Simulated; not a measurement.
# Br12Ba12H12, PBE: a self-consistent calculation at fixed positions

Program: an electronic-structure code (development build), plane waves with its own PAW datasets. The cell is a slab in vacuum. It was generated, and needn't be a real material.

## Input

Lengths are in Å, energies in eV and positions fractional. Keys for the starting density, mixing and convergence are left out.

```yaml
crystal:
  lattice:
    - [7.608297, 0.0, 0.0]
    - [-0.071464, -4.67004, 0.0]
    - [0.0, 0.0, 42.65041946]
  atoms:
    - { symbol: Br, position: [0.653897, 0.287567, 0.25448691] }
    - { symbol: Br, position: [0.667712, 0.287355, 0.36624601] }
    - { symbol: Br, position: [0.682029, 0.339566, 0.47441405] }
    - { symbol: Br, position: [0.698258, 0.405988, 0.58105663] }
    - { symbol: Br, position: [0.694685, 0.434103, 0.68749749] }
    - { symbol: Br, position: [0.71197, 0.455439, 0.80070536] }
    - { symbol: Br, position: [0.356645, 0.760832, 0.19929464] }
    - { symbol: Br, position: [0.353627, 0.79357, 0.3102235] }
    - { symbol: Br, position: [0.360465, 0.832057, 0.41772467] }
    - { symbol: Br, position: [0.373387, 0.865573, 0.52573266] }
    - { symbol: Br, position: [0.392707, 0.895795, 0.63587712] }
    - { symbol: Br, position: [0.412322, 0.944414, 0.74516216] }
    - { symbol: Ba, position: [0.188323, 0.280259, 0.25791293] }
    - { symbol: Ba, position: [0.211205, 0.323491, 0.36770311] }
    - { symbol: Ba, position: [0.221359, 0.357152, 0.47193915] }
    - { symbol: Ba, position: [0.225704, 0.393132, 0.5796012] }
    - { symbol: Ba, position: [0.24831, 0.42279, 0.68638799] }
    - { symbol: Ba, position: [0.25589, 0.469156, 0.79722182] }
    - { symbol: Ba, position: [0.794276, 0.757192, 0.20375347] }
    - { symbol: Ba, position: [0.817459, 0.790375, 0.31278176] }
    - { symbol: Ba, position: [0.833772, 0.814535, 0.41929681] }
    - { symbol: Ba, position: [0.829556, 0.89165, 0.5279975] }
    - { symbol: Ba, position: [0.836258, 0.875193, 0.64051183] }
    - { symbol: Ba, position: [0.869546, 0.965775, 0.74600908] }
    - { symbol: H, position: [0.995098, 0.276404, 0.20342087] }
    - { symbol: H, position: [0.009924, 0.303688, 0.31280093] }
    - { symbol: H, position: [0.00787, 0.313827, 0.41967192] }
    - { symbol: H, position: [0.035254, 0.364436, 0.52879357] }
    - { symbol: H, position: [0.031865, 0.398937, 0.63469594] }
    - { symbol: H, position: [0.052661, 0.46065, 0.74623081] }
    - { symbol: H, position: [0.000121, 0.788008, 0.2561399] }
    - { symbol: H, position: [0.021114, 0.821034, 0.36457301] }
    - { symbol: H, position: [0.007119, 0.837302, 0.4732287] }
    - { symbol: H, position: [0.039986, 0.877099, 0.58087741] }
    - { symbol: H, position: [0.04615, 0.932139, 0.69028415] }
    - { symbol: H, position: [0.060728, 0.970702, 0.79800789] }
kpoints:
  mp_grid: { grid: [3, 4, 1], shift: [0.0, 0.5, 0.0] }
magnetization:
  spin_polarized: false
scf:
  occupations: { method: fermi_dirac }
  lower_state_search: "off"
hamiltonian:
  pseudopotentials: { kind: paw }
  xc: pbe
efield:
  axis: 3
  dipole_correction: true
basis:
  ecutwfc: 420
```

## Result

- Free energy: -105032.3612 eV per cell, -2917.5656 eV per atom (its zero depends on the PAW datasets)
- Energy extrapolated to zero smearing: -105032.3612 eV per cell
- Valence electrons: 216
- k-points at the start of the run: 6
- Spin: not polarised

Electrons near each atom are the smooth valence density's integral over a sphere (radii in Å: Br 1.40, Ba 1.40, H 0.66). The spheres may overlap, only waves up to 11 Å⁻¹ are summed, and the values aren't ionic charges.

| Atom | Electrons |
|---|---|
| Br 1 | 6.08 |
| Br 2 | 6.09 |
| Br 3 | 6.09 |
| Br 4 | 6.08 |
| Br 5 | 6.11 |
| Br 6 | 6.05 |
| Br 7 | 6.05 |
| Br 8 | 6.08 |
| Br 9 | 6.10 |
| Br 10 | 6.09 |
| Br 11 | 6.10 |
| Br 12 | 6.08 |
| Ba 13 | 7.30 |
| Ba 14 | 7.32 |
| Ba 15 | 7.30 |
| Ba 16 | 7.31 |
| Ba 17 | 7.31 |
| Ba 18 | 7.29 |
| Ba 19 | 7.30 |
| Ba 20 | 7.31 |
| Ba 21 | 7.32 |
| Ba 22 | 7.32 |
| Ba 23 | 7.33 |
| Ba 24 | 7.31 |
| H 25 | 0.60 |
| H 26 | 0.63 |
| H 27 | 0.64 |
| H 28 | 0.63 |
| H 29 | 0.62 |
| H 30 | 0.63 |
| H 31 | 0.63 |
| H 32 | 0.63 |
| H 33 | 0.63 |
| H 34 | 0.62 |
| H 35 | 0.63 |
| H 36 | 0.61 |

Long-wave Fourier components of the smooth valence density, as the integral over the cell of the density times exp(-iG·r), in electrons:

| h k l | d, Å | Re | Im |
|---|---|---|---|
| 0 0 1 | 42.650 | -94.4 | 0.23 |
| 0 0 2 | 21.325 | -42.0 | 0.63 |
| 0 0 3 | 14.217 | 4.98 | -0.92 |
| 0 0 4 | 10.663 | 23.8 | 0.83 |
| 0 0 5 | 8.530 | 16.1 | -1.20 |
| 1 0 0 | 7.607 | 2.38 | 0.40 |
| 1 0 1 | 7.489 | -0.98 | -0.30 |
| 1 0 -1 | 7.489 | -3.91 | 1.30 |
| 1 0 2 | 7.165 | 2.89 | 0.69 |
| 1 0 -2 | 7.165 | -1.80 | -2.43 |
| 0 0 6 | 7.108 | -3.36 | -0.29 |
| 1 0 3 | 6.707 | -0.74 | -0.83 |
| 1 0 -3 | 6.707 | 2.96 | 0.08 |
| 1 0 4 | 6.193 | -1.45 | -0.67 |

This state isn't known to be the ground state.
